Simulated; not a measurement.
# Mg4, PBE: a self-consistent calculation at fixed positions

Program: an electronic-structure code (development build), plane waves with its own PAW datasets. The cell is a slab in vacuum. It was generated, and needn't be a real material.

## Input

Lengths are in Å, energies in eV and positions fractional. Keys for the starting density, mixing and convergence are left out.

```yaml
crystal:
  lattice:
    - [5.123503, 0.0, 0.0]
    - [1.891711, 4.04573, 0.0]
    - [0.0, 0.0, 18.629647]
  atoms:
    - { symbol: Mg, position: [0.357091, 0.814842, 0.181484] }
    - { symbol: Mg, position: [0.140826, 0.431156, 0.078019] }
    - { symbol: Mg, position: [0.751695, 0.132284, 0.133741] }
    - { symbol: Mg, position: [0.546735, 0.746133, 0.026944] }
kpoints:
  mp_grid: { grid: [4, 5, 1], shift: [0.5, 0.0, 0.0] }
magnetization:
  spin_polarized: false
scf:
  occupations: { method: fermi_dirac, width: 0.076 }
  lower_state_search: "off"
hamiltonian:
  pseudopotentials: { kind: paw }
  xc: pbe
basis:
  ecutwfc: 420
```

## Result

- Free energy: -7693.0296 eV per cell, -1923.2574 eV per atom (its zero depends on the PAW datasets)
- Energy extrapolated to zero smearing: -7693.0001 eV per cell
- Valence electrons: 40
- k-points at the start of the run: 10
- Spin: not polarised

Electrons near each atom are the smooth valence density's integral over a sphere (radii in Å: Mg 1.40). The spheres may overlap, only waves up to 11 Å⁻¹ are summed, and the values aren't ionic charges.

| Atom | Electrons |
|---|---|
| Mg 1 | 8.83 |
| Mg 2 | 8.89 |
| Mg 3 | 8.89 |
| Mg 4 | 8.82 |

Long-wave Fourier components of the smooth valence density, as its integral over the cell times exp(-iG·r), in electrons:

| h k l | d, Å | Re | Im |
|---|---|---|---|
| 0 0 1 | 18.630 | 29.1 | -22.6 |
| 0 0 2 | 9.315 | 7.03 | -27.8 |
| 0 0 3 | 6.210 | -7.24 | -16.2 |
| 0 0 4 | 4.657 | -6.23 | -2.97 |
| 1 0 0 | 4.641 | -7.66 | -2.18 |
| 1 0 1 | 4.503 | -7.45 | 2.97 |
| 1 0 -1 | 4.503 | -2.93 | -3.94 |
| 1 0 2 | 4.154 | -2.35 | 4.01 |
| 1 0 -2 | 4.154 | 0.02 | -0.24 |
| 0 1 0 | 4.046 | 1.07 | 5.89 |
| 1 1 0 | 4.003 | 0.39 | -5.74 |
| 0 1 1 | 3.954 | 0.34 | 0.58 |
| 0 1 -1 | 3.954 | -3.61 | 7.26 |
| 1 1 1 | 3.914 | -4.82 | -7.74 |

This state isn't known to be the ground state.
